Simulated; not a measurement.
# Ce3In3Mg3, PBE: a self-consistent calculation at fixed positions

Program: an electronic-structure code (development build), plane waves with its own PAW datasets. The cell is a known structure type with other elements put in, then strained and with its atoms displaced. It was generated, and needn't be a real material.

## Input

Lengths are in Å, energies in eV and positions fractional. Keys for the starting density, mixing and convergence are left out.

```yaml
crystal:
  lattice:
    - [3.947694, 6.623048, 0.048682]
    - [-3.455873, 6.339095, 0.060712]
    - [-0.007432, 0.039017, 4.679982]
  atoms:
    - { symbol: Ce, position: [0.589722, 0.383687, 0.006363] }
    - { symbol: Ce, position: [0.41236, 0.022263, 0.040969] }
    - { symbol: Ce, position: [0.989879, 0.541612, 0.978905] }
    - { symbol: In, position: [0.034128, 0.973452, 0.044353] }
    - { symbol: Mg, position: [0.294011, 0.714989, 0.478645] }
    - { symbol: Mg, position: [0.759401, 0.03835, 0.480322] }
    - { symbol: Mg, position: [0.961329, 0.258074, 0.511885] }
    - { symbol: In, position: [0.338176, 0.342465, 0.483491] }
    - { symbol: In, position: [0.685761, 0.659115, 0.516074] }
kpoints:
  mp_grid: { grid: [3, 3, 4], shift: [0.5, 0.0, 0.0] }
magnetization:
  spin_polarized: true
scf:
  occupations: { method: gaussian, width: 0.067 }
hamiltonian:
  pseudopotentials: { kind: paw }
  xc: pbe
basis:
  ecutwfc: 420
```

## Result

- Free energy: -42292.2498 eV per cell, -4699.1389 eV per atom (its zero depends on the PAW datasets)
- Energy extrapolated to zero smearing: -42292.2261 eV per cell
- Valence electrons: 105
- k-points at the start of the run: 19
- Spin: collinear
- Total spin moment of the cell: about 2.9 μB

Electrons near each atom are the smooth valence density's integral over a sphere (radii in Å: Ce 1.40, In 1.40, Mg 1.40). The spheres may overlap, only waves up to 11 Å⁻¹ are summed, and the values aren't ionic charges. The spin moments are the program's own, from other spheres that don't overlap.

| Atom | Electrons | Spin moment, μB |
|---|---|---|
| Ce 1 | 9.40 | 0.81 |
| Ce 2 | 9.37 | 0.82 |
| Ce 3 | 9.36 | 0.78 |
| In 4 | 11.63 | -0.01 |
| Mg 5 | 9.09 | 0.00 |
| Mg 6 | 9.05 | 0.02 |
| Mg 7 | 9.14 | 0.01 |
| In 8 | 11.78 | -0.01 |
| In 9 | 11.72 | -0.01 |

Long-wave Fourier components of the smooth valence density, as the integral over the cell of the density times exp(-iG·r), in electrons:

| h k l | d, Å | Re | Im |
|---|---|---|---|
| 1 0 0 | 6.636 | 0.77 | 1.62 |
| 1 1 0 | 6.466 | 4.93 | -0.75 |
| 0 1 0 | 6.214 | -1.66 | -5.61 |
| 0 0 1 | 4.679 | -12.4 | -5.68 |
| 2 1 0 | 3.853 | 11.8 | -8.39 |
| 1 0 1 | 3.833 | 3.47 | -3.14 |
| 1 1 1 | 3.822 | 2.76 | -4.03 |
| 1 0 -1 | 3.815 | 9.77 | -5.07 |
| 1 1 -1 | 3.761 | -1.64 | 2.84 |
| 0 1 1 | 3.759 | 7.88 | -5.37 |
| 0 1 -1 | 3.717 | 8.60 | 5.42 |
| 1 -1 0 | 3.694 | 6.72 | 2.35 |
| 1 2 0 | 3.606 | 17.3 | 3.69 |
| 2 0 0 | 3.318 | 0.85 | 6.91 |

This state isn't known to be the ground state. An open f shell has many self-consistent states, and a run often ends in a higher one.
